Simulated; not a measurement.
# PtSnTe, r2SCAN: a self-consistent calculation at fixed positions

Program: an electronic-structure code (development build), plane waves with its own PAW datasets. The cell is a known structure type with other elements put in, then strained and with its atoms displaced. It was generated, and needn't be a real material.

## Input

Lengths are in Å, energies in eV and positions fractional. Keys for the starting density, mixing and convergence are left out.

```yaml
crystal:
  lattice:
    - [-0.034092, 3.709276, 3.706519]
    - [3.233835, 0.217731, 3.454696]
    - [3.338086, 3.561704, 0.113479]
  atoms:
    - { symbol: Pt, position: [0.481529, 0.536281, 0.470117] }
    - { symbol: Sn, position: [0.023357, 0.010459, 0.955403] }
    - { symbol: Te, position: [0.210551, 0.297503, 0.271274] }
kpoints:
  mp_grid: { grid: [4, 5, 5], shift: [0.5, 0.0, 0.5] }
magnetization:
  spin_polarized: false
scf:
  occupations: { method: fermi_dirac }
  lower_state_search: "off"
hamiltonian:
  pseudopotentials: { kind: paw }
  xc: r2scan
basis:
  ecutwfc: 500
```

## Result

- Free energy: -25568.7045 eV per cell, -8522.9015 eV per atom (its zero depends on the PAW datasets)
- Energy extrapolated to zero smearing: -25568.6924 eV per cell
- Valence electrons: 48
- k-points at the start of the run: 50
- Spin: not polarised

Electrons near each atom are the smooth valence density's integral over a sphere (radii in Å: Pt 1.40, Sn 1.40, Te 1.40). The spheres may overlap, only waves up to 11 Å⁻¹ are summed, and the values aren't ionic charges.

| Atom | Electrons |
|---|---|
| Pt 1 | 16.79 |
| Sn 2 | 12.18 |
| Te 3 | 14.13 |

Long-wave Fourier components of the smooth valence density, as its integral over the cell times exp(-iG·r), in electrons:

| h k l | d, Å | Re | Im |
|---|---|---|---|
| 1 0 0 | 4.134 | -0.74 | -14.4 |
| 1 1 1 | 4.078 | -1.44 | 11.0 |
| 0 0 1 | 3.925 | -5.18 | -11.0 |
| 0 1 0 | 3.763 | -6.38 | -8.25 |
| 1 0 1 | 3.512 | 10.4 | 3.75 |
| 1 1 0 | 3.507 | 10.7 | -2.78 |
| 0 1 1 | 3.300 | 11.2 | 5.57 |
| 2 1 1 | 2.622 | 24.8 | 1.80 |
| 1 0 -1 | 2.456 | 21.9 | -0.50 |
| 1 1 2 | 2.434 | 21.8 | 2.10 |
| 1 -1 0 | 2.377 | 20.6 | 6.22 |
| 0 1 -1 | 2.362 | 20.8 | -6.73 |
| 1 2 1 | 2.354 | 21.1 | -4.70 |
| 2 1 0 | 2.187 | -3.19 | 4.44 |

This state isn't known to be the ground state.
